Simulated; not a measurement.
# Nb5C9Ba2, PBE: a self-consistent calculation at fixed positions

Program: an electronic-structure code (development build), plane waves with its own PAW datasets. The cell is a known structure type with other elements put in, then strained and with its atoms displaced. It was generated, and needn't be a real material.

## Input

Lengths are in Å, energies in eV and positions fractional. Keys for the starting density, mixing and convergence are left out.

```yaml
crystal:
  lattice:
    - [4.200977, 0.014321, 0.080621]
    - [0.014321, 4.196765, 0.026003]
    - [0.236434, 0.076257, 12.083721]
  atoms:
    - { symbol: Nb, position: [0.004673, 0.48536, 0.499162] }
    - { symbol: Nb, position: [0.497705, 0.017175, 0.499587] }
    - { symbol: C, position: [0.014997, 0.003465, 0.490905] }
    - { symbol: C, position: [0.524058, 0.490234, 0.146612] }
    - { symbol: C, position: [0.532786, 0.502129, 0.842245] }
    - { symbol: Ba, position: [0.991685, 0.977004, 0.171168] }
    - { symbol: Ba, position: [0.021273, 0.008163, 0.840133] }
    - { symbol: Nb, position: [0.505176, 0.510803, 0.326284] }
    - { symbol: Nb, position: [0.496843, 0.521378, 0.666966] }
    - { symbol: Nb, position: [0.51227, 0.498463, 0.996093] }
    - { symbol: C, position: [0.494278, 0.997174, 0.008013] }
    - { symbol: C, position: [0.017596, 0.487379, 0.99623] }
    - { symbol: C, position: [0.526949, 0.989524, 0.294548] }
    - { symbol: C, position: [0.005137, 0.501812, 0.30567] }
    - { symbol: C, position: [0.512485, 0.001103, 0.692145] }
    - { symbol: C, position: [0.994826, 0.492987, 0.698255] }
kpoints:
  mp_grid: { grid: [4, 4, 2], shift: [0.0, 0.0, 0.5] }
magnetization:
  spin_polarized: false
scf:
  occupations: { method: fermi_dirac }
  lower_state_search: "off"
hamiltonian:
  pseudopotentials: { kind: paw }
  xc: pbe
basis:
  ecutwfc: 420
```

## Result

- Free energy: -36899.7948 eV per cell, -2306.2372 eV per atom (its zero depends on the PAW datasets)
- Energy extrapolated to zero smearing: -36899.5830 eV per cell
- Valence electrons: 121
- k-points at the start of the run: 16
- Spin: not polarised

Electrons near each atom are the smooth valence density's integral over a sphere (radii in Å: Nb 1.40, C 1.06, Ba 1.40). The spheres may overlap, only waves up to 11 Å⁻¹ are summed, and the values aren't ionic charges.

| Atom | Electrons |
|---|---|
| Nb 1 | 11.76 |
| Nb 2 | 11.75 |
| C 3 | 3.97 |
| C 4 | 3.76 |
| C 5 | 3.75 |
| Ba 6 | 7.62 |
| Ba 7 | 7.57 |
| Nb 8 | 11.98 |
| Nb 9 | 12.00 |
| Nb 10 | 12.78 |
| C 11 | 3.57 |
| C 12 | 3.59 |
| C 13 | 3.70 |
| C 14 | 3.71 |
| C 15 | 3.68 |
| C 16 | 3.63 |

Long-wave Fourier components of the smooth valence density, as its integral over the cell times exp(-iG·r), in electrons:

| h k l | d, Å | Re | Im |
|---|---|---|---|
| 0 0 1 | 12.076 | -11.6 | -0.62 |
| 0 0 2 | 6.038 | 10.6 | 0.44 |
| 1 0 0 | 4.199 | -19.0 | 1.04 |
| 0 1 0 | 4.197 | -19.0 | 0.15 |
| 0 0 3 | 4.025 | 5.30 | 1.82 |
| 1 0 1 | 4.014 | -0.30 | 0.71 |
| 0 1 1 | 3.979 | -0.80 | 0.11 |
| 0 1 -1 | 3.949 | -2.03 | 1.51 |
| 1 0 -1 | 3.919 | -2.66 | 1.28 |
| 1 0 2 | 3.511 | 1.14 | 0.42 |
| 0 1 2 | 3.466 | 1.56 | -3.30 |
| 0 1 -2 | 3.426 | -0.13 | -2.79 |
| 1 0 -2 | 3.386 | 0.67 | -2.78 |
| 0 0 4 | 3.019 | 17.1 | 0.86 |

This state isn't known to be the ground state.
